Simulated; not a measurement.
# Ga3B3Ce3, PBE: a self-consistent calculation at fixed positions

Program: an electronic-structure code (development build), plane waves with its own PAW datasets. The cell is a known structure type with other elements put in, then strained and with its atoms displaced. It was generated, and needn't be a real material.

## Input

Lengths are in Å, energies in eV and positions fractional. Keys for the starting density, mixing and convergence are left out.

```yaml
crystal:
  lattice:
    - [3.657253, 5.945979, -0.344167]
    - [-3.709302, 5.976029, -0.130325]
    - [-0.129209, -0.165526, 4.112421]
  atoms:
    - { symbol: Ga, position: [0.982748, 0.019051, 0.044636], spin: 0.0 }
    - { symbol: Ga, position: [0.344095, 0.314698, 0.517062], spin: 0.0 }
    - { symbol: Ga, position: [0.669384, 0.670405, 0.480581], spin: 0.0 }
    - { symbol: B, position: [0.736565, 0.262203, 0.527087], spin: 0.0 }
    - { symbol: B, position: [0.23905, 0.0144, 0.480138], spin: 0.0 }
    - { symbol: B, position: [0.983934, 0.762716, 0.476283], spin: 0.0 }
    - { symbol: Ce, position: [0.436068, 0.566897, 0.988705], spin: 1.0 }
    - { symbol: Ce, position: [0.587694, 0.996137, 0.99711], spin: 1.0 }
    - { symbol: Ce, position: [0.002163, 0.429287, 0.020964], spin: 1.0 }
kpoints:
  mp_grid: { grid: [3, 3, 5], shift: [0.0, 0.5, 0.5] }
magnetization:
  spin_polarized: true
scf:
  occupations: { method: gaussian, width: 0.1658 }
hamiltonian:
  pseudopotentials: { kind: paw }
  xc: pbe
basis:
  ecutwfc: 420
```

## Result

- Free energy: -31539.5532 eV per cell, -3504.3948 eV per atom (its zero depends on the PAW datasets)
- Energy extrapolated to zero smearing: -31539.4409 eV per cell
- Valence electrons: 84
- k-points at the start of the run: 23
- Spin: collinear
- Total spin moment of the cell: about 1.7 μB

Electrons near each atom are the smooth valence density's integral over a sphere (radii in Å: Ga 1.40, B 1.15, Ce 1.40). The spheres may overlap, only waves up to 11 Å⁻¹ are summed, and the values aren't ionic charges. The spin moments are the program's own, from other spheres that don't overlap.

| Atom | Electrons | Spin moment, μB |
|---|---|---|
| Ga 1 | 11.92 | 0.00 |
| Ga 2 | 12.24 | 0.00 |
| Ga 3 | 12.22 | 0.00 |
| B 4 | 2.21 | 0.00 |
| B 5 | 2.22 | 0.00 |
| B 6 | 2.20 | 0.01 |
| Ce 7 | 9.38 | 0.56 |
| Ce 8 | 9.39 | 0.38 |
| Ce 9 | 9.37 | 0.46 |

Long-wave Fourier components of the smooth valence density, as its integral over the cell times exp(-iG·r), in electrons:

| h k l | d, Å | Re | Im |
|---|---|---|---|
| 0 1 0 | 6.290 | -3.78 | -2.11 |
| 1 0 0 | 6.222 | -5.39 | 3.19 |
| 1 1 0 | 5.946 | -5.67 | 0.45 |
| 0 0 1 | 4.097 | 4.05 | -3.54 |
| 1 -1 0 | 3.678 | 22.3 | 7.24 |
| 1 0 -1 | 3.579 | 11.5 | 5.53 |
| 1 1 -1 | 3.508 | 16.1 | 1.64 |
| 1 2 0 | 3.507 | 20.9 | 6.11 |
| 2 1 0 | 3.472 | 19.7 | -6.01 |
| 0 1 1 | 3.448 | 13.3 | -2.91 |
| 0 1 -1 | 3.418 | 9.90 | 1.76 |
| 1 0 1 | 3.284 | 15.2 | -2.87 |
| 1 1 1 | 3.254 | 11.6 | -1.05 |
| 0 2 0 | 3.145 | 7.39 | -2.71 |

This state isn't known to be the ground state. An open f shell has many self-consistent states, and a run often ends in a higher one.
